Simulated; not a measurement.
# Nd2Se2, r2SCAN +U: a self-consistent calculation at fixed positions

Program: an electronic-structure code (development build), plane waves with its own PAW datasets. The cell is a known structure type with other elements put in, at an estimated volume. It was generated, and needn't be a real material.

## Input

Lengths are in Å, energies in eV and positions fractional. Keys for the starting density, mixing and convergence are left out.

```yaml
crystal:
  lattice:
    - [6.29973964, 3.14986982, 3.14986982]
    - [3.14986982, 6.29973964, 3.14986982]
    - [3.14986982, 3.14986982, 6.29973964]
  symmetry: { detect: false, time_reversal: true }
  atoms:
    - { symbol: Nd, position: [0.0, 0.0, 0.0], spin: 4.0 }
    - { symbol: Nd, position: [0.5, 0.5, 0.5], spin: 4.0 }
    - { symbol: Se, position: [0.25, 0.25, 0.25] }
    - { symbol: Se, position: [0.75, 0.75, 0.75] }
kpoints:
  mp_grid: { grid: [5, 5, 5], shift: [0.0, 0.0, 0.0] }
magnetization:
  spin_polarized: true
scf:
  occupations: { method: fermi_dirac, width: 0.0448 }
hamiltonian:
  pseudopotentials: { kind: paw }
  xc: r2scan
  hubbard:
    projectors: all-electron-ortho-atomic
    sites: [{ species: Nd, l: f, u_eff: 2.93 }]
basis:
  ecutwfc: 500
```

## Result

- Free energy: -25655.3770 eV per cell, -6413.8442 eV per atom (its zero depends on the PAW datasets)
- Energy extrapolated to zero smearing: -25655.3704 eV per cell
- Valence electrons: 60
- k-points at the start of the run: 63
- Spin: collinear
- Total spin moment of the cell: about 7.9 μB

Electrons near each atom are the smooth valence density's integral over a sphere (radii in Å: Nd 1.40, Se 1.40). The spheres may overlap, only waves up to 11 Å⁻¹ are summed, and the values aren't ionic charges. The spin moments are the program's own, from other spheres that don't overlap.

| Atom | Electrons | Spin moment, μB |
|---|---|---|
| Nd 1 | 11.66 | 3.81 |
| Nd 2 | 11.66 | 3.81 |
| Se 3 | 15.13 | -0.05 |
| Se 4 | 15.13 | -0.05 |

Long-wave Fourier components of the smooth valence density, as its integral over the cell times exp(-iG·r), in electrons:

| h k l | d, Å | Re | Im |
|---|---|---|---|
| 0 1 1 | 3.637 | -8.11 | 0.00 |
| 1 0 1 | 3.637 | -8.11 | 0.00 |
| 1 1 0 | 3.637 | -8.11 | 0.00 |
| 2 2 2 | 3.637 | -8.12 | 0.00 |
| 1 2 1 | 3.150 | 36.9 | 0.00 |
| 2 1 1 | 3.150 | 36.9 | 0.00 |
| 1 1 2 | 3.150 | 36.9 | 0.00 |
| 0 1 -1 | 2.227 | 25.8 | 0.00 |
| 1 0 -1 | 2.227 | 25.8 | 0.00 |
| 1 -1 0 | 2.227 | 25.8 | 0.00 |
| 2 3 3 | 2.227 | 25.8 | 0.00 |
| 3 2 3 | 2.227 | 25.8 | 0.00 |
| 3 3 2 | 2.227 | 25.8 | 0.00 |
| 1 3 2 | 1.899 | -8.64 | 0.00 |

This state isn't known to be the ground state. An open f shell has many self-consistent states, and a run often ends in a higher one.
